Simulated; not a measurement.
# Li2Be2B2O6F, r2SCAN: a self-consistent calculation at fixed positions

Program: an electronic-structure code (development build), plane waves with its own PAW datasets. The cell is a crystal's, with a point defect. It was generated, and needn't be a real material.

## Input

Lengths are in Å, energies in eV and positions fractional. Keys for the starting density, mixing and convergence are left out.

```yaml
crystal:
  lattice:
    - [5.071609, 0.010001, 0.038904]
    - [2.497953, 4.125087, -0.029164]
    - [2.044391, 1.439674, 5.694175]
  atoms:
    - { symbol: Li, position: [0.744568, 0.131161, 0.160444] }
    - { symbol: Li, position: [0.258668, 0.868335, 0.840657] }
    - { symbol: Be, position: [0.349177, 0.733507, 0.343941] }
    - { symbol: Be, position: [0.644258, 0.26341, 0.656236] }
    - { symbol: B, position: [0.066666, 0.402132, 0.266324] }
    - { symbol: B, position: [0.932126, 0.599353, 0.727225] }
    - { symbol: O, position: [0.127731, 0.691519, 0.205516] }
    - { symbol: O, position: [0.874204, 0.307615, 0.791289] }
    - { symbol: O, position: [0.329581, 0.096038, 0.256493] }
    - { symbol: O, position: [0.671537, 0.909654, 0.738939] }
    - { symbol: O, position: [0.257069, 0.575518, 0.658542] }
    - { symbol: O, position: [0.749032, 0.419835, 0.339363] }
    - { symbol: F, position: [0.795345, 0.65843, 0.428179] }
kpoints:
  mp_grid: { grid: [4, 5, 3], shift: [0.5, 0.5, 0.5] }
magnetization:
  spin_polarized: false
scf:
  occupations: { method: cold, width: 0.2791 }
  lower_state_search: "off"
hamiltonian:
  pseudopotentials: { kind: paw }
  xc: r2scan
basis:
  ecutwfc: 500
```

## Result

- Free energy: -5138.1313 eV per cell, -395.2409 eV per atom (its zero depends on the PAW datasets)
- Energy extrapolated to zero smearing: -5138.1023 eV per cell
- Valence electrons: 59
- k-points at the start of the run: 30
- Spin: not polarised

Electrons near each atom are the smooth valence density's integral over a sphere (radii in Å: Li 1.40, Be 1.31, B 1.15, O 0.95, F 0.96). The spheres may overlap, only waves up to 11 Å⁻¹ are summed, and the values aren't ionic charges.

| Atom | Electrons |
|---|---|
| Li 1 | 3.16 |
| Li 2 | 3.12 |
| Be 3 | 3.40 |
| Be 4 | 3.63 |
| B 5 | 4.80 |
| B 6 | 4.39 |
| O 7 | 5.88 |
| O 8 | 5.85 |
| O 9 | 5.94 |
| O 10 | 5.96 |
| O 11 | 5.86 |
| O 12 | 5.90 |
| F 13 | 6.89 |

Long-wave Fourier components of the smooth valence density, as its integral over the cell times exp(-iG·r), in electrons:

| h k l | d, Å | Re | Im |
|---|---|---|---|
| 0 0 1 | 5.695 | -8.77 | -2.75 |
| 1 0 0 | 4.258 | 5.62 | 5.74 |
| 1 1 1 | 4.104 | 2.61 | 4.04 |
| 0 1 0 | 4.006 | -7.13 | 4.82 |
| 1 1 0 | 3.942 | -4.24 | -1.46 |
| 1 0 1 | 3.761 | -2.95 | -6.10 |
| 0 1 1 | 3.710 | 6.73 | -3.01 |
| 1 0 -1 | 3.142 | 3.79 | -4.11 |
| 0 1 -1 | 2.967 | 8.45 | -5.33 |
| 1 1 2 | 2.935 | 16.1 | -4.81 |
| 0 0 2 | 2.847 | -20.6 | 3.48 |
| 1 1 -1 | 2.763 | 6.79 | -1.03 |
| 0 1 2 | 2.629 | -0.50 | 0.92 |
| 1 0 2 | 2.600 | -11.1 | 4.03 |

This state isn't known to be the ground state.
